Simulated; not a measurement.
# Cl8SbI3, PBE: a self-consistent calculation at fixed positions

Program: an electronic-structure code (development build), plane waves with its own PAW datasets. The cell is strained, with displaced atoms. It was generated, and needn't be a real material.

## Input

Lengths are in Å, energies in eV and positions fractional. Keys for the starting density, mixing and convergence are left out.

```yaml
crystal:
  lattice:
    - [7.012294, -0.020081, -0.02459]
    - [1.01023, 6.884367, -0.013086]
    - [0.934757, 0.065232, 7.604313]
  atoms:
    - { symbol: Cl, position: [0.499746, 0.243678, 0.913577] }
    - { symbol: Cl, position: [0.50517, 0.749092, 0.07962] }
    - { symbol: Cl, position: [0.835091, 0.217318, 0.494172] }
    - { symbol: Cl, position: [0.165826, 0.779478, 0.504273] }
    - { symbol: Cl, position: [0.719117, 0.700677, 0.425999] }
    - { symbol: Cl, position: [0.263068, 0.300415, 0.560868] }
    - { symbol: Sb, position: [0.994622, 0.492856, 0.50361] }
    - { symbol: I, position: [0.993103, 0.998432, 0.00609] }
    - { symbol: I, position: [0.657583, 0.236908, 0.169719] }
    - { symbol: I, position: [0.346266, 0.772785, 0.824079] }
    - { symbol: Cl, position: [0.103993, 0.476753, 0.212862] }
    - { symbol: Cl, position: [0.878617, 0.546865, 0.796307] }
kpoints:
  mp_grid: { grid: [3, 3, 3], shift: [0.5, 0.5, 0.5] }
magnetization:
  spin_polarized: false
scf:
  occupations: { method: fermi_dirac }
  lower_state_search: "off"
hamiltonian:
  pseudopotentials: { kind: paw }
  xc: pbe
basis:
  ecutwfc: 420
```

## Result

- Free energy: -37663.3580 eV per cell, -3138.6132 eV per atom (its zero depends on the PAW datasets)
- Energy extrapolated to zero smearing: -37663.3577 eV per cell
- Valence electrons: 122
- k-points at the start of the run: 14
- Spin: not polarised

Electrons near each atom are the smooth valence density's integral over a sphere (radii in Å: Cl 1.28, Sb 1.40, I 1.40). The spheres may overlap, only waves up to 11 Å⁻¹ are summed, and the values aren't ionic charges.

| Atom | Electrons |
|---|---|
| Cl 1 | 6.16 |
| Cl 2 | 6.17 |
| Cl 3 | 6.22 |
| Cl 4 | 6.19 |
| Cl 5 | 6.22 |
| Cl 6 | 6.30 |
| Sb 7 | 13.46 |
| I 8 | 14.99 |
| I 9 | 14.96 |
| I 10 | 14.96 |
| Cl 11 | 6.28 |
| Cl 12 | 6.24 |

Long-wave Fourier components of the smooth valence density, as its integral over the cell times exp(-iG·r), in electrons:

| h k l | d, Å | Re | Im |
|---|---|---|---|
| 0 0 1 | 7.608 | 6.50 | -0.41 |
| 1 0 0 | 6.894 | 13.1 | 1.87 |
| 0 1 0 | 6.887 | -7.73 | 0.47 |
| 1 0 1 | 5.432 | 1.19 | 0.41 |
| 1 1 0 | 5.255 | 13.2 | -1.39 |
| 0 1 1 | 5.125 | 8.58 | 1.08 |
| 0 1 -1 | 5.087 | 42.3 | 0.18 |
| 1 0 -1 | 4.836 | -33.8 | 2.38 |
| 1 -1 0 | 4.562 | -24.8 | 0.08 |
| 1 1 1 | 4.529 | 42.1 | 0.53 |
| 1 1 -1 | 4.145 | 16.3 | 2.48 |
| 1 -1 1 | 4.043 | 11.3 | -1.66 |
| 0 0 2 | 3.804 | 20.3 | -0.64 |
| 1 -1 -1 | 3.794 | 8.39 | -0.31 |

This state isn't known to be the ground state.
